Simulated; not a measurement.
# Si16C15Be, r2SCAN: a self-consistent calculation at fixed positions

Program: an electronic-structure code (development build), plane waves with its own PAW datasets. The cell is a slab in vacuum. It was generated, and needn't be a real material.

## Input

Lengths are in Å, energies in eV and positions fractional. Keys for the starting density, mixing and convergence are left out.

```yaml
crystal:
  lattice:
    - [12.41364516, 0.0, 0.0]
    - [-6.20682258, 10.75053206, 0.0]
    - [0.0, 0.0, 12.0]
  atoms:
    - { symbol: Si, position: [0.002133821, 0.00106691, 0.5] }
    - { symbol: Si, position: [0.0, 0.25, 0.5] }
    - { symbol: Si, position: [0.0, 0.5, 0.5] }
    - { symbol: Si, position: [0.0, 0.75, 0.5] }
    - { symbol: Si, position: [0.25, 0.0, 0.5] }
    - { symbol: Si, position: [0.25, 0.25, 0.5] }
    - { symbol: Si, position: [0.25, 0.5, 0.5] }
    - { symbol: Si, position: [0.25, 0.75, 0.5] }
    - { symbol: Si, position: [0.5, 0.0, 0.5] }
    - { symbol: Si, position: [0.5, 0.25, 0.5] }
    - { symbol: Si, position: [0.5, 0.5, 0.5] }
    - { symbol: Si, position: [0.5, 0.75, 0.5] }
    - { symbol: Si, position: [0.74893309, 0.00106691, 0.5] }
    - { symbol: Si, position: [0.75, 0.25, 0.5] }
    - { symbol: Si, position: [0.75, 0.5, 0.5] }
    - { symbol: Si, position: [0.74893309, 0.747866179, 0.5] }
    - { symbol: C, position: [0.083333333, 0.166666667, 0.5] }
    - { symbol: C, position: [0.083333333, 0.416666667, 0.5] }
    - { symbol: C, position: [0.083333333, 0.666666667, 0.5] }
    - { symbol: C, position: [0.083333333, 0.916666667, 0.5] }
    - { symbol: C, position: [0.333333333, 0.166666667, 0.5] }
    - { symbol: C, position: [0.333333333, 0.416666667, 0.5] }
    - { symbol: C, position: [0.333333333, 0.666666667, 0.5] }
    - { symbol: C, position: [0.333333333, 0.916666667, 0.5] }
    - { symbol: C, position: [0.583333333, 0.166666667, 0.5] }
    - { symbol: C, position: [0.583333333, 0.416666667, 0.5] }
    - { symbol: C, position: [0.583333333, 0.666666667, 0.5] }
    - { symbol: C, position: [0.583333333, 0.916666667, 0.5] }
    - { symbol: C, position: [0.833333333, 0.166666667, 0.5] }
    - { symbol: C, position: [0.833333333, 0.416666667, 0.5] }
    - { symbol: C, position: [0.833333333, 0.666666667, 0.5] }
    - { symbol: Be, position: [0.833333333, 0.916666667, 0.5], spin: 2.0 }
kpoints:
  mp_grid: { grid: [2, 2, 1], shift: [0.0, 0.0, 0.0] }
magnetization:
  spin_polarized: true
scf:
  occupations: { method: fermi_dirac }
hamiltonian:
  pseudopotentials: { kind: paw }
  xc: r2scan
basis:
  ecutwfc: 500
```

## Result

- Free energy: -14079.5219 eV per cell, -439.9851 eV per atom (its zero depends on the PAW datasets)
- Energy extrapolated to zero smearing: -14079.5126 eV per cell
- Valence electrons: 126
- k-points at the start of the run: 2
- Spin: collinear, with every site's spin moment under 0.01 μB

Electrons near each atom are the smooth valence density's integral over a sphere (radii in Å: Si 1.40, C 1.06, Be 1.31). The spheres may overlap, only waves up to 11 Å⁻¹ are summed, and the values aren't ionic charges.

| Atom | Electrons |
|---|---|
| Si 1 | 4.31 |
| Si 2 | 4.36 |
| Si 3 | 4.37 |
| Si 4 | 4.36 |
| Si 5 | 4.38 |
| Si 6 | 4.38 |
| Si 7 | 4.37 |
| Si 8 | 4.37 |
| Si 9 | 4.38 |
| Si 10 | 4.37 |
| Si 11 | 4.38 |
| Si 12 | 4.36 |
| Si 13 | 4.31 |
| Si 14 | 4.38 |
| Si 15 | 4.38 |
| Si 16 | 4.31 |
| C 17 | 4.21 |
| C 18 | 4.21 |
| C 19 | 4.21 |
| C 20 | 4.21 |
| C 21 | 4.20 |
| C 22 | 4.21 |
| C 23 | 4.21 |
| C 24 | 4.21 |
| C 25 | 4.20 |
| C 26 | 4.20 |
| C 27 | 4.21 |
| C 28 | 4.21 |
| C 29 | 4.21 |
| C 30 | 4.21 |
| C 31 | 4.21 |
| Be 32 | 3.27 |

Long-wave Fourier components of the smooth valence density, as its integral over the cell times exp(-iG·r), in electrons:

| h k l | d, Å | Re | Im |
|---|---|---|---|
| 0 0 1 | 12.000 | -119 | 0.00 |
| 0 1 0 | 10.751 | -1.73 | -1.04 |
| 1 0 0 | 10.751 | -1.04 | -1.73 |
| 1 -1 0 | 10.751 | -1.73 | -1.04 |
| 0 1 1 | 8.007 | 1.68 | 1.00 |
| 0 1 -1 | 8.007 | 1.68 | 1.00 |
| 1 0 1 | 8.007 | 1.00 | 1.68 |
| 1 0 -1 | 8.007 | 1.00 | 1.68 |
| 1 -1 1 | 8.007 | 1.68 | 1.00 |
| 1 -1 -1 | 8.007 | 1.68 | 1.00 |
| 1 1 0 | 6.207 | 0.00 | -2.11 |
| 1 -2 0 | 6.207 | -2.11 | 0.00 |
| 2 -1 0 | 6.207 | 0.00 | -2.11 |
| 0 0 2 | 6.000 | 101 | 0.00 |

This state isn't known to be the ground state.
